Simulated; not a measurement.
# W2O8Gd2, r2SCAN: a self-consistent calculation at fixed positions

Program: an electronic-structure code (development build), plane waves with its own PAW datasets. The cell is a known structure type with other elements put in, at an estimated volume. It was generated, and needn't be a real material.

## Input

Lengths are in Å, energies in eV and positions fractional. Keys for the starting density, mixing and convergence are left out.

```yaml
crystal:
  lattice:
    - [5.291546, 0.0, 0.0]
    - [0.0, 5.439741, 0.0]
    - [-0.594815, 0.0, 5.071042]
  atoms:
    - { symbol: W, position: [0.25, 0.3086, 0.0] }
    - { symbol: W, position: [0.75, 0.6914, 0.0] }
    - { symbol: O, position: [0.4943, 0.4363, 0.2708] }
    - { symbol: O, position: [0.0057, 0.4363, 0.7292] }
    - { symbol: O, position: [0.5057, 0.5637, 0.7292] }
    - { symbol: O, position: [0.9943, 0.5637, 0.2708] }
    - { symbol: O, position: [0.1031, 0.0862, 0.2539] }
    - { symbol: O, position: [0.3969, 0.0862, 0.7461] }
    - { symbol: O, position: [0.8969, 0.9138, 0.7461] }
    - { symbol: O, position: [0.6031, 0.9138, 0.2539] }
    - { symbol: Gd, position: [0.25, 0.7651, 0.5] }
    - { symbol: Gd, position: [0.75, 0.2349, 0.5] }
kpoints:
  mp_grid: { grid: [4, 4, 4], shift: [0.5, 0.5, 0.0] }
magnetization:
  spin_polarized: false
scf:
  occupations: { method: methfessel_paxton, width: 0.0135 }
hamiltonian:
  pseudopotentials: { kind: paw }
  xc: r2scan
basis:
  ecutwfc: 500
```

## Result

- Free energy: -44027.1545 eV per cell, -3668.9295 eV per atom (its zero depends on the PAW datasets)
- Energy extrapolated to zero smearing: -44027.1545 eV per cell
- Valence electrons: 112
- k-points at the start of the run: 16
- Spin: not polarised

Electrons near each atom are the smooth valence density's integral over a sphere (radii in Å: W 1.40, O 0.95, Gd 1.40). The spheres may overlap, only waves up to 11 Å⁻¹ are summed, and the values aren't ionic charges.

| Atom | Electrons |
|---|---|
| W 1 | 12.73 |
| W 2 | 12.73 |
| O 3 | 5.86 |
| O 4 | 5.86 |
| O 5 | 5.86 |
| O 6 | 5.86 |
| O 7 | 5.70 |
| O 8 | 5.70 |
| O 9 | 5.70 |
| O 10 | 5.70 |
| Gd 11 | 16.31 |
| Gd 12 | 16.31 |

Long-wave Fourier components of the smooth valence density, as its integral over the cell times exp(-iG·r), in electrons:

| h k l | d, Å | Re | Im |
|---|---|---|---|
| 0 1 0 | 5.440 | -6.27 | 0.00 |
| 0 0 1 | 5.071 | -11.0 | 0.00 |
| 1 1 0 | 3.780 | 1.67 | 0.00 |
| 1 -1 0 | 3.780 | -1.67 | 0.00 |
| 0 1 1 | 3.709 | -6.53 | 0.00 |
| 0 1 -1 | 3.709 | -6.53 | 0.00 |
| 1 1 -1 | 3.160 | -35.3 | 0.00 |
| 1 -1 -1 | 3.160 | 35.3 | 0.00 |
| 1 1 1 | 2.916 | -33.7 | 0.00 |
| 1 -1 1 | 2.916 | 33.7 | 0.00 |
| 0 2 0 | 2.720 | -8.80 | 0.00 |
| 2 0 0 | 2.628 | -10.1 | 0.00 |
| 0 0 2 | 2.535 | -1.61 | 0.00 |
| 2 0 -1 | 2.453 | 17.9 | 0.00 |

This state isn't known to be the ground state.
